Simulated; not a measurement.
# Co2TaGa, r2SCAN: a self-consistent calculation at fixed positions

Program: an electronic-structure code (development build), plane waves with its own PAW datasets. The cell is a known structure type with other elements put in, at an estimated volume. It was generated, and needn't be a real material.

## Input

Lengths are in Å, energies in eV and positions fractional. Keys for the starting density, mixing and convergence are left out.

```yaml
crystal:
  lattice:
    - [0.0, 2.985569, 2.985569]
    - [2.985569, 0.0, 2.985569]
    - [2.985569, 2.985569, 0.0]
  atoms:
    - { symbol: Co, position: [0.25, 0.25, 0.25] }
    - { symbol: Co, position: [0.75, 0.75, 0.75] }
    - { symbol: Ta, position: [0.5, 0.5, 0.5] }
    - { symbol: Ga, position: [0.0, 0.0, 0.0] }
kpoints:
  mp_grid: { grid: [5, 5, 5], shift: [0.0, 0.0, 0.0] }
magnetization:
  spin_polarized: false
scf:
  occupations: { method: gaussian, width: 0.1472 }
  lower_state_search: "off"
hamiltonian:
  pseudopotentials: { kind: paw }
  xc: r2scan
basis:
  ecutwfc: 500
```

## Result

- Free energy: -23998.4392 eV per cell, -5999.6098 eV per atom (its zero depends on the PAW datasets)
- Energy extrapolated to zero smearing: -23998.4086 eV per cell
- Valence electrons: 60
- k-points at the start of the run: 10
- Spin: not polarised

Electrons near each atom are the smooth valence density's integral over a sphere (radii in Å: Co 1.39, Ta 1.40, Ga 1.40). The spheres may overlap, only waves up to 11 Å⁻¹ are summed, and the values aren't ionic charges.

| Atom | Electrons |
|---|---|
| Co 1 | 17.10 |
| Co 2 | 17.10 |
| Ta 3 | 11.35 |
| Ga 4 | 12.53 |

Long-wave Fourier components of the smooth valence density, as the integral over the cell of the density times exp(-iG·r), in electrons:

| h k l | d, Å | Re | Im |
|---|---|---|---|
| 0 0 1 | 3.447 | 2.19 | 0.00 |
| 0 1 0 | 3.447 | 2.19 | 0.00 |
| 1 0 0 | 3.447 | 2.19 | 0.00 |
| 1 1 1 | 3.447 | 2.19 | 0.00 |
| 0 1 1 | 2.986 | -9.70 | 0.00 |
| 1 0 1 | 2.986 | -9.70 | 0.00 |
| 1 1 0 | 2.986 | -9.70 | 0.00 |
| 0 1 -1 | 2.111 | 31.0 | 0.00 |
| 1 0 -1 | 2.111 | 31.0 | 0.00 |
| 1 1 2 | 2.111 | 31.0 | 0.00 |
| 1 2 1 | 2.111 | 31.0 | 0.00 |
| 1 -1 0 | 2.111 | 31.0 | 0.00 |
| 2 1 1 | 2.111 | 31.0 | 0.00 |
| 0 1 2 | 1.800 | 3.67 | 0.00 |

This state isn't known to be the ground state. Spin polarisation was switched off, and a magnetic state may lie much lower.
